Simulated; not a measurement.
# FeO3La, PBE with spin-orbit coupling: a self-consistent calculation at fixed positions

Program: an electronic-structure code (development build), plane waves with its own PAW datasets. The cell matches entry 1542144 of the Crystallography Open Database, at 0.977 times its volume per atom.

## Input

Lengths are in Å, energies in eV and positions fractional. Keys for the starting density, mixing and convergence are left out.

```yaml
crystal:
  lattice:
    - [3.860041, 0.0, 0.0]
    - [0.0, 3.860041, 0.0]
    - [0.0, 0.0, 3.860041]
  atoms:
    - { symbol: Fe, position: [0.5, 0.5, 0.5], spin: 4, spin_axis: [0.0, 0.0, 1.0] }
    - { symbol: O, position: [0.5, 0.5, 0.0] }
    - { symbol: O, position: [0.0, 0.5, 0.5] }
    - { symbol: O, position: [0.5, 0.0, 0.5] }
    - { symbol: La, position: [0.0, 0.0, 0.0] }
kpoints:
  mp_grid: { grid: [5, 5, 5], shift: [0.5, 0.5, 0.5] }
magnetization:
  noncollinear: true
  spin_orbit: true
scf:
  occupations: { method: fermi_dirac, width: 0.0587 }
hamiltonian:
  pseudopotentials: { kind: paw_fr }
  xc: pbe
basis:
  ecutwfc: 420
```

## Result

- Free energy: -12442.7628 eV per cell, -2488.5526 eV per atom (its zero depends on the PAW datasets)
- Energy extrapolated to zero smearing: -12442.7422 eV per cell
- Valence electrons: 45
- k-points at the start of the run: 18
- Spin: spinor wavefunctions
- Total spin moment of the cell: about (0.0, 0.0, 3.0) μB

Electrons near each atom are the smooth valence density's integral over a sphere (radii in Å: Fe 1.40, O 0.95, La 1.40). The spheres may overlap, only waves up to 11 Å⁻¹ are summed, and the values aren't ionic charges. The spin moments are the program's own, under a smooth weight round each atom that overlaps its neighbours', so an atom can show some of a neighbour's spin and they needn't add up to the total.

| Atom | Electrons | Spin moment (x, y, z), μB |
|---|---|---|
| Fe 1 | 16.78 | 0.00, 0.00, 2.62 |
| O 2 | 5.71 | 0.00, 0.00, 0.34 |
| O 3 | 5.71 | 0.00, 0.00, 0.34 |
| O 4 | 5.71 | 0.00, 0.00, 0.34 |
| La 5 | 8.10 | 0.00, 0.00, 0.00 |

Long-wave Fourier components of the smooth valence density, as the integral over the cell of the density times exp(-iG·r), in electrons:

| h k l | d, Å | Re | Im |
|---|---|---|---|
| 0 0 1 | 3.860 | -12.1 | 0.00 |
| 0 1 0 | 3.860 | -12.1 | 0.00 |
| 1 0 0 | 3.860 | -12.1 | 0.00 |
| 0 1 1 | 2.729 | 9.83 | 0.00 |
| 0 1 -1 | 2.729 | 9.83 | 0.00 |
| 1 0 1 | 2.729 | 9.83 | 0.00 |
| 1 0 -1 | 2.729 | 9.83 | 0.00 |
| 1 1 0 | 2.729 | 9.83 | 0.00 |
| 1 -1 0 | 2.729 | 9.83 | 0.00 |
| 1 1 1 | 2.229 | 3.27 | 0.00 |
| 1 1 -1 | 2.229 | 3.27 | 0.00 |
| 1 -1 1 | 2.229 | 3.27 | 0.00 |
| 1 -1 -1 | 2.229 | 3.27 | 0.00 |
| 0 0 2 | 1.930 | 17.9 | 0.00 |

This state isn't known to be the ground state.
